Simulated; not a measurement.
# BPd3NdSb3Ni5, a composed functional: a self-consistent calculation at fixed positions

Program: an electronic-structure code (development build), plane waves with its own PAW datasets. The cell is a stack of two films. It was generated, and needn't be a real material.

## Input

Lengths are in Å, energies in eV and positions fractional. Keys for the starting density, mixing and convergence are left out.

```yaml
crystal:
  lattice:
    - [5.588784, -0.049274, -0.11647]
    - [-0.035791, 4.095816, 0.012818]
    - [-0.188109, 0.028503, 9.366122]
  atoms:
    - { symbol: B, position: [0.183347, 0.574057, 0.074522] }
    - { symbol: Pd, position: [0.27083, 0.110763, 0.051273] }
    - { symbol: Pd, position: [0.534683, 0.57602, 0.253176] }
    - { symbol: Pd, position: [0.997585, 0.59254, 0.217048] }
    - { symbol: Nd, position: [0.754212, 0.12417, 0.092823] }
    - { symbol: Sb, position: [0.942762, 0.437444, 0.600629] }
    - { symbol: Sb, position: [0.519575, 0.424841, 0.876316] }
    - { symbol: Sb, position: [0.690404, 0.938221, 0.450957] }
    - { symbol: Ni, position: [0.504722, 0.456103, 0.590793] }
    - { symbol: Ni, position: [0.037212, 0.433831, 0.870237] }
    - { symbol: Ni, position: [0.275897, 0.938936, 0.724035] }
    - { symbol: Ni, position: [0.757973, 0.923722, 0.73567] }
    - { symbol: Ni, position: [0.199373, 0.990067, 0.480974] }
kpoints:
  mp_grid: { grid: [3, 5, 2], shift: [0.0, 0.5, 0.0] }
magnetization:
  spin_polarized: false
scf:
  occupations: { method: cold, width: 0.0204 }
  lower_state_search: "off"
hamiltonian:
  pseudopotentials: { kind: paw }
  xc: { exchange: { pbe: 0.63, slater: 0.37 }, correlation: pbe }
basis:
  ecutwfc: 420
```

## Result

- Free energy: -76346.9803 eV per cell, -5872.8446 eV per atom (its zero depends on the PAW datasets)
- Energy extrapolated to zero smearing: -76346.9791 eV per cell
- Valence electrons: 206
- k-points at the start of the run: 16
- Spin: not polarised

Electrons near each atom are the smooth valence density's integral over a sphere (radii in Å: B 1.15, Pd 1.40, Nd 1.40, Sb 1.40, Ni 1.38). The spheres may overlap, only waves up to 11 Å⁻¹ are summed, and the values aren't ionic charges.

| Atom | Electrons |
|---|---|
| B 1 | 3.60 |
| Pd 2 | 17.69 |
| Pd 3 | 17.39 |
| Pd 4 | 17.77 |
| Nd 5 | 11.88 |
| Sb 6 | 13.32 |
| Sb 7 | 13.31 |
| Sb 8 | 13.28 |
| Ni 9 | 17.67 |
| Ni 10 | 17.69 |
| Ni 11 | 17.46 |
| Ni 12 | 17.57 |
| Ni 13 | 17.42 |

Long-wave Fourier components of the smooth valence density, as its integral over the cell times exp(-iG·r), in electrons:

| h k l | d, Å | Re | Im |
|---|---|---|---|
| 0 0 1 | 9.360 | -6.52 | 20.8 |
| 1 0 0 | 5.585 | -2.88 | -4.39 |
| 1 0 -1 | 4.884 | 5.33 | -7.09 |
| 1 0 1 | 4.712 | 12.4 | -6.89 |
| 0 0 2 | 4.680 | -7.76 | -20.6 |
| 0 1 0 | 4.095 | -4.21 | -1.96 |
| 0 1 1 | 3.760 | -3.33 | -8.55 |
| 0 1 -1 | 3.744 | -21.3 | -27.6 |
| 1 0 -2 | 3.661 | -1.41 | -18.9 |
| 1 0 2 | 3.517 | -1.30 | -13.4 |
| 1 -1 0 | 3.330 | 6.36 | -12.9 |
| 1 1 0 | 3.276 | -7.02 | -12.8 |
| 1 -1 -1 | 3.167 | -7.19 | 7.09 |
| 0 0 3 | 3.120 | -20.8 | 3.91 |

This state isn't known to be the ground state.
